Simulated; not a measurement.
# In8Ni2La2, RPBE: a self-consistent calculation at fixed positions

Program: an electronic-structure code (development build), plane waves with its own PAW datasets. The cell is strained, with displaced atoms. It was generated, and needn't be a real material.

## Input

Lengths are in Å, energies in eV and positions fractional. Keys for the starting density, mixing and convergence are left out.

```yaml
crystal:
  lattice:
    - [4.43744, 0.01301, 0.019095]
    - [2.194199, -8.324268, 0.009783]
    - [-0.030765, 0.000201, -7.143677]
  atoms:
    - { symbol: In, position: [0.527243, 0.00166, 0.963108] }
    - { symbol: In, position: [0.519859, 0.999418, 0.485028] }
    - { symbol: Ni, position: [0.827525, 0.449652, 0.779908] }
    - { symbol: Ni, position: [0.258894, 0.548554, 0.261155] }
    - { symbol: In, position: [0.332842, 0.388599, 0.926145] }
    - { symbol: In, position: [0.702134, 0.606748, 0.437634] }
    - { symbol: In, position: [0.735795, 0.616879, 0.054708] }
    - { symbol: In, position: [0.36108, 0.38357, 0.526223] }
    - { symbol: La, position: [0.08914, 0.758511, 0.722873] }
    - { symbol: La, position: [0.831157, 0.245001, 0.239688] }
    - { symbol: In, position: [0.941739, 0.152071, 0.75032] }
    - { symbol: In, position: [0.137689, 0.839101, 0.267372] }
kpoints:
  mp_grid: { grid: [4, 2, 3], shift: [0.5, 0.5, 0.0] }
magnetization:
  spin_polarized: false
scf:
  occupations: { method: fermi_dirac }
  lower_state_search: "off"
hamiltonian:
  pseudopotentials: { kind: paw }
  xc: rpbe
basis:
  ecutwfc: 420
```

## Result

- Free energy: -69061.1956 eV per cell, -5755.0996 eV per atom (its zero depends on the PAW datasets)
- Energy extrapolated to zero smearing: -69061.1174 eV per cell
- Valence electrons: 162
- k-points at the start of the run: 12
- Spin: not polarised

Electrons near each atom are the smooth valence density's integral over a sphere (radii in Å: In 1.40, Ni 1.38, La 1.40). The spheres may overlap, only waves up to 11 Å⁻¹ are summed, and the values aren't ionic charges.

| Atom | Electrons |
|---|---|
| In 1 | 11.46 |
| In 2 | 11.49 |
| Ni 3 | 17.89 |
| Ni 4 | 17.98 |
| In 5 | 11.71 |
| In 6 | 11.74 |
| In 7 | 11.68 |
| In 8 | 11.70 |
| La 9 | 8.28 |
| La 10 | 8.28 |
| In 11 | 11.57 |
| In 12 | 11.57 |

Long-wave Fourier components of the smooth valence density, as its integral over the cell times exp(-iG·r), in electrons:

| h k l | d, Å | Re | Im |
|---|---|---|---|
| 0 1 0 | 8.331 | -31.3 | -0.16 |
| 0 0 1 | 7.144 | -1.31 | 0.04 |
| 0 1 -1 | 5.423 | -23.5 | -6.17 |
| 0 1 1 | 5.423 | 19.7 | 0.55 |
| 1 0 0 | 4.294 | -3.68 | 2.48 |
| 1 1 0 | 4.282 | -0.71 | 2.94 |
| 0 2 0 | 4.165 | 30.3 | 0.15 |
| 1 0 -1 | 3.694 | 23.5 | -3.65 |
| 1 1 -1 | 3.686 | -21.5 | 5.48 |
| 1 0 1 | 3.667 | -15.9 | 15.1 |
| 1 1 1 | 3.659 | 11.8 | -14.0 |
| 0 2 -1 | 3.598 | 14.8 | -1.66 |
| 0 2 1 | 3.598 | -11.7 | 1.38 |
| 0 0 2 | 3.572 | -12.9 | 17.3 |

This state isn't known to be the ground state.
